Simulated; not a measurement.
# TiSe2, HSE06: a self-consistent calculation at fixed positions

Program: an electronic-structure code (development build), plane waves with its own PAW datasets. The cell is strained, with displaced atoms. It was generated, and needn't be a real material.

## Input

Lengths are in Å, energies in eV and positions fractional. Keys for the starting density, mixing and convergence are left out.

```yaml
crystal:
  lattice:
    - [3.594323, 0.01879, 0.020416]
    - [-1.780889, 3.100197, -0.071148]
    - [0.034666, -0.119482, 6.287828]
  atoms:
    - { symbol: Ti, position: [0.017977, 0.033256, 0.002571], spin: 1.0 }
    - { symbol: Se, position: [0.329944, 0.668089, 0.255734] }
    - { symbol: Se, position: [0.669716, 0.333039, 0.756446] }
kpoints:
  mp_grid: { grid: [4, 4, 2], shift: [0, 0, 0] }
magnetization:
  spin_polarized: true
scf:
  occupations: { method: fermi_dirac }
hamiltonian:
  pseudopotentials: { kind: paw }
  xc: hse06
basis:
  ecutwfc: 420
```

## Result

The hybrid ran on the mesh above. Its free energy and density were then corrected to a 6×6×3 mesh, by adding the change that a PBE run showed between the two meshes.

- Free energy: -13443.7084 eV per cell, -4481.2361 eV per atom (its zero depends on the PAW datasets)
- Valence electrons: 44
- k-points at the start of the run: 20
- Spin: collinear, with every site's spin moment under 0.01 μB

Electrons near each atom are the smooth valence density's integral over a sphere (radii in Å: Ti 1.40, Se 1.40). The spheres may overlap, only waves up to 11 Å⁻¹ are summed, and the values aren't ionic charges.

| Atom | Electrons |
|---|---|
| Ti 1 | 10.77 |
| Se 2 | 15.05 |
| Se 3 | 15.07 |

Long-wave Fourier components of the smooth valence density, as its integral over the cell times exp(-iG·r), in electrons:

| h k l | d, Å | Re | Im |
|---|---|---|---|
| 0 0 1 | 6.284 | 10.4 | -0.17 |
| 0 0 2 | 3.142 | -15.0 | 1.47 |
| 1 0 0 | 3.126 | -3.46 | -0.85 |
| 0 1 0 | 3.108 | -3.87 | -1.51 |
| 1 -1 0 | 3.097 | -4.32 | 0.66 |
| 0 1 -1 | 2.829 | -11.6 | -1.97 |
| 1 -1 1 | 2.811 | 24.5 | -0.06 |
| 1 0 -1 | 2.809 | 24.9 | 0.07 |
| 1 0 1 | 2.788 | -11.6 | -0.21 |
| 1 -1 -1 | 2.746 | -11.0 | 0.01 |
| 0 1 1 | 2.744 | 24.1 | -2.21 |
| 0 1 -2 | 2.253 | 13.8 | -0.37 |
| 1 -1 2 | 2.239 | 14.6 | -0.34 |
| 1 0 -2 | 2.227 | 13.8 | 0.24 |

This state isn't known to be the ground state.
